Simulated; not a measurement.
# O3SLa, r2SCAN: a self-consistent calculation at fixed positions

Program: an electronic-structure code (development build), plane waves with its own PAW datasets. The cell is a slab in vacuum. It was generated, and needn't be a real material.

## Input

Lengths are in Å, energies in eV and positions fractional. Keys for the starting density, mixing and convergence are left out.

```yaml
crystal:
  lattice:
    - [3.850341, 0.0, 0.0]
    - [0.001871, 5.446676, 0.0]
    - [0.0, 0.0, 18.32953375]
  atoms:
    - { symbol: O, position: [0.984771, 0.126245, 0.53419523] }
    - { symbol: O, position: [0.029395, 0.622663, 0.53626753] }
    - { symbol: O, position: [0.521728, 0.887154, 0.46373247] }
    - { symbol: S, position: [0.983826, 0.861791, 0.46442382] }
    - { symbol: La, position: [0.50497, 0.380608, 0.4660665] }
kpoints:
  mp_grid: { grid: [5, 4, 1], shift: [0.0, 0.5, 0.0] }
magnetization:
  spin_polarized: false
scf:
  occupations: { method: gaussian, width: 0.0434 }
  lower_state_search: "off"
hamiltonian:
  pseudopotentials: { kind: paw }
  xc: r2scan
efield:
  axis: 3
  dipole_correction: true
basis:
  ecutwfc: 500
```

## Result

- Free energy: -8873.9275 eV per cell, -1774.7855 eV per atom (its zero depends on the PAW datasets)
- Energy extrapolated to zero smearing: -8873.9265 eV per cell
- Valence electrons: 35
- k-points at the start of the run: 10
- Spin: not polarised

Electrons near each atom are the smooth valence density's integral over a sphere (radii in Å: O 0.95, S 1.32, La 1.40). The spheres may overlap, only waves up to 11 Å⁻¹ are summed, and the values aren't ionic charges.

| Atom | Electrons |
|---|---|
| O 1 | 5.50 |
| O 2 | 5.53 |
| O 3 | 5.68 |
| S 4 | 5.66 |
| La 5 | 8.04 |

Long-wave Fourier components of the smooth valence density, as its integral over the cell times exp(-iG·r), in electrons:

| h k l | d, Å | Re | Im |
|---|---|---|---|
| 0 0 1 | 18.329 | -33.5 | -2.14 |
| 0 0 2 | 9.165 | 29.4 | 3.69 |
| 0 0 3 | 6.110 | -23.5 | -4.35 |
| 0 1 0 | 5.447 | 1.59 | 1.88 |
| 0 1 1 | 5.221 | -1.06 | -2.30 |
| 0 1 -1 | 5.221 | -2.07 | -1.29 |
| 0 1 2 | 4.682 | 0.48 | 2.56 |
| 0 1 -2 | 4.682 | 2.45 | 0.55 |
| 0 0 4 | 4.582 | 16.8 | 4.15 |
| 0 1 3 | 4.066 | 0.12 | -2.61 |
| 0 1 -3 | 4.066 | -2.65 | 0.28 |
| 1 0 0 | 3.850 | 2.92 | 0.73 |
| 1 0 1 | 3.768 | -2.45 | 2.95 |
| 1 0 -1 | 3.768 | -3.18 | -4.35 |

This state isn't known to be the ground state.
